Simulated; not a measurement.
# Cd2In4S8Se, r2SCAN: a self-consistent calculation at fixed positions

Program: an electronic-structure code (development build), plane waves with its own PAW datasets. The cell is a crystal's, with a point defect. It was generated, and needn't be a real material.

## Input

Lengths are in Å, energies in eV and positions fractional. Keys for the starting density, mixing and convergence are left out.

```yaml
crystal:
  lattice:
    - [-0.00619, 5.469701, 5.470033]
    - [5.475955, -0.034999, 5.498843]
    - [5.464599, 5.487155, -0.023643]
  atoms:
    - { symbol: Cd, position: [0.006095, 0.963409, 0.019487] }
    - { symbol: Cd, position: [0.277971, 0.257608, 0.229388] }
    - { symbol: In, position: [0.646005, 0.566344, 0.627561] }
    - { symbol: In, position: [0.160971, 0.624984, 0.602561] }
    - { symbol: In, position: [0.630883, 0.627252, 0.125075] }
    - { symbol: In, position: [0.644206, 0.120703, 0.635094] }
    - { symbol: S, position: [0.396738, 0.397228, 0.414004] }
    - { symbol: S, position: [0.400057, 0.85458, 0.877947] }
    - { symbol: S, position: [0.414883, 0.361642, 0.839186] }
    - { symbol: S, position: [0.836067, 0.409098, 0.858489] }
    - { symbol: S, position: [0.806243, 0.372514, 0.414147] }
    - { symbol: S, position: [0.888167, 0.81375, 0.860185] }
    - { symbol: S, position: [0.347936, 0.842536, 0.399574] }
    - { symbol: S, position: [0.810698, 0.893144, 0.418983] }
    - { symbol: Se, position: [0.030215, 0.085717, 0.53874] }
kpoints:
  mp_grid: { grid: [3, 3, 3], shift: [0.0, 0.0, 0.5] }
magnetization:
  spin_polarized: false
scf:
  occupations: { method: gaussian, width: 0.0516 }
  lower_state_search: "off"
hamiltonian:
  pseudopotentials: { kind: paw }
  xc: r2scan
total_charge: -1
basis:
  ecutwfc: 500
```

## Result

- Free energy: -51700.9442 eV per cell, -3446.7296 eV per atom (its zero depends on the PAW datasets)
- Energy extrapolated to zero smearing: -51700.9416 eV per cell
- Valence electrons: 157
- k-points at the start of the run: 14
- Spin: not polarised

Electrons near each atom are the smooth valence density's integral over a sphere (radii in Å: Cd 1.40, In 1.40, S 1.32, Se 1.40). The spheres may overlap, only waves up to 11 Å⁻¹ are summed, and the values aren't ionic charges.

| Atom | Electrons |
|---|---|
| Cd 1 | 18.65 |
| Cd 2 | 18.79 |
| In 3 | 11.72 |
| In 4 | 11.75 |
| In 5 | 11.54 |
| In 6 | 11.74 |
| S 7 | 5.54 |
| S 8 | 5.35 |
| S 9 | 5.56 |
| S 10 | 5.41 |
| S 11 | 5.92 |
| S 12 | 5.53 |
| S 13 | 5.65 |
| S 14 | 5.37 |
| Se 15 | 15.65 |

Long-wave Fourier components of the smooth valence density, as its integral over the cell times exp(-iG·r), in electrons:

| h k l | d, Å | Re | Im |
|---|---|---|---|
| 0 1 0 | 6.366 | 8.08 | -5.78 |
| 0 0 1 | 6.349 | -14.5 | 3.62 |
| 1 0 0 | 6.322 | 8.36 | -0.53 |
| 1 1 1 | 6.313 | -12.8 | 14.7 |
| 1 1 0 | 5.496 | 19.0 | -2.24 |
| 1 0 1 | 5.496 | -14.6 | 3.82 |
| 0 1 1 | 5.473 | -4.76 | 10.7 |
| 0 1 -1 | 3.905 | 17.0 | 10.6 |
| 1 -1 0 | 3.884 | 41.1 | -5.99 |
| 1 2 1 | 3.880 | 33.0 | 9.22 |
| 1 0 -1 | 3.877 | 20.0 | -2.96 |
| 1 1 2 | 3.872 | 36.7 | -13.3 |
| 2 1 1 | 3.868 | 26.3 | 9.75 |
| 1 -1 1 | 3.325 | 16.7 | -33.6 |

This state isn't known to be the ground state.
